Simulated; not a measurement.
# Ga2F6Pb, HSE06: a self-consistent calculation at fixed positions

Program: an electronic-structure code (development build), plane waves with its own PAW datasets. The cell is a known structure type with other elements put in, at an estimated volume. It was generated, and needn't be a real material.

## Input

Lengths are in Å, energies in eV and positions fractional. Keys for the starting density, mixing and convergence are left out.

```yaml
crystal:
  lattice:
    - [2.684818, 4.650239, 0.0]
    - [-2.684818, 4.650239, 0.0]
    - [0.0, 0.0, 5.447678]
  atoms:
    - { symbol: Ga, position: [0.6667, 0.6666, 0.5] }
    - { symbol: F, position: [0.38, 0.62, 0.29] }
    - { symbol: F, position: [0.0, 0.38, 0.29] }
    - { symbol: F, position: [0.62, 0.0, 0.29] }
    - { symbol: F, position: [0.0, 0.62, 0.71] }
    - { symbol: F, position: [0.62, 0.38, 0.71] }
    - { symbol: F, position: [0.38, 0.0, 0.71] }
    - { symbol: Pb, position: [0.0, 0.0, 0.0] }
    - { symbol: Ga, position: [0.3333, 0.3334, 0.5] }
kpoints:
  mp_grid: { grid: [2, 2, 2], shift: [0, 0, 0] }
magnetization:
  spin_polarized: false
scf:
  occupations: { method: fermi_dirac }
hamiltonian:
  pseudopotentials: { kind: paw }
  xc: hse06
basis:
  ecutwfc: 420
```

## Result

The hybrid ran on the mesh above. Its free energy and density were then corrected to a 4×4×4 mesh, by adding the change that a PBE run showed between the two meshes.

- Free energy: -24327.0952 eV per cell, -2703.0106 eV per atom (its zero depends on the PAW datasets)
- Valence electrons: 82
- k-points at the start of the run: 6
- Spin: not polarised

Electrons near each atom are the smooth valence density's integral over a sphere (radii in Å: Ga 1.40, F 0.96, Pb 1.40). The spheres may overlap, only waves up to 11 Å⁻¹ are summed, and the values aren't ionic charges.

| Atom | Electrons |
|---|---|
| Ga 1 | 12.34 |
| F 2 | 6.75 |
| F 3 | 6.75 |
| F 4 | 6.75 |
| F 5 | 6.75 |
| F 6 | 6.75 |
| F 7 | 6.75 |
| Pb 8 | 11.69 |
| Ga 9 | 12.34 |

Long-wave Fourier components of the smooth valence density, as its integral over the cell times exp(-iG·r), in electrons:

| h k l | d, Å | Re | Im |
|---|---|---|---|
| 0 0 1 | 5.448 | -21.1 | 0.00 |
| 0 1 0 | 4.650 | -6.32 | 0.00 |
| 1 0 0 | 4.650 | -6.31 | 0.00 |
| 1 1 0 | 4.650 | -6.31 | 0.00 |
| 0 1 1 | 3.537 | 19.6 | 0.00 |
| 0 1 -1 | 3.537 | 19.6 | 0.00 |
| 1 0 1 | 3.537 | 19.6 | 0.00 |
| 1 0 -1 | 3.537 | 19.6 | 0.00 |
| 1 1 1 | 3.537 | 19.6 | 0.00 |
| 1 1 -1 | 3.537 | 19.6 | 0.00 |
| 0 0 2 | 2.724 | -3.44 | 0.00 |
| 1 2 0 | 2.685 | 9.20 | 0.00 |
| 1 -1 0 | 2.685 | 9.20 | 0.00 |
| 2 1 0 | 2.685 | 9.20 | 0.00 |

This state isn't known to be the ground state.
